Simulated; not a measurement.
# SeY, a composed functional: a self-consistent calculation at fixed positions

Program: an electronic-structure code (development build), plane waves with its own PAW datasets. The cell is a slab in vacuum. It was generated, and needn't be a real material.

## Input

Lengths are in Å, energies in eV and positions fractional. Keys for the starting density, mixing and convergence are left out.

```yaml
crystal:
  lattice:
    - [6.125266, 0.0, 0.0]
    - [-0.095956, 4.373403, 0.0]
    - [0.0, 0.0, 17.12810094]
  atoms:
    - { symbol: Se, position: [0.816088, 0.724924, 0.5037395] }
    - { symbol: "Y", position: [0.259588, 0.735607, 0.4962605] }
kpoints:
  mp_grid: { grid: [3, 4, 1], shift: [0.0, 0.5, 0.0] }
magnetization:
  spin_polarized: false
scf:
  occupations: { method: fermi_dirac }
  lower_state_search: "off"
hamiltonian:
  pseudopotentials: { kind: paw }
  xc: { exchange: { rpbe: 0.34, pbe: 0.66 }, correlation: pbesol }
efield:
  axis: 3
  dipole_correction: true
basis:
  ecutwfc: 420
```

## Result

- Free energy: -9335.6455 eV per cell, -4667.8227 eV per atom (its zero depends on the PAW datasets)
- Energy extrapolated to zero smearing: -9335.6372 eV per cell
- Valence electrons: 27
- k-points at the start of the run: 6
- Spin: not polarised

Electrons near each atom are the smooth valence density's integral over a sphere (radii in Å: Se 1.40, Y 1.40). The spheres may overlap, only waves up to 11 Å⁻¹ are summed, and the values aren't ionic charges.

| Atom | Electrons |
|---|---|
| Se 1 | 14.88 |
| Y 2 | 8.64 |

Long-wave Fourier components of the smooth valence density, as its integral over the cell times exp(-iG·r), in electrons:

| h k l | d, Å | Re | Im |
|---|---|---|---|
| 0 0 1 | 17.128 | -26.5 | 0.13 |
| 0 0 2 | 8.564 | 24.9 | -0.27 |
| 1 0 0 | 6.124 | 5.60 | 5.12 |
| 1 0 1 | 5.766 | -6.01 | -4.92 |
| 1 0 -1 | 5.766 | -5.01 | -5.22 |
| 0 0 3 | 5.709 | -22.8 | 0.40 |
| 1 0 2 | 4.981 | 6.21 | 4.66 |
| 1 0 -2 | 4.981 | 4.29 | 5.24 |
| 0 1 0 | 4.373 | -2.71 | 20.0 |
| 0 0 4 | 4.282 | 20.4 | -0.52 |
| 0 1 1 | 4.237 | 2.52 | -19.7 |
| 0 1 -1 | 4.237 | 2.82 | -19.7 |
| 1 0 3 | 4.176 | -6.21 | -4.37 |
| 1 0 -3 | 4.176 | -3.55 | -5.18 |

This state isn't known to be the ground state.
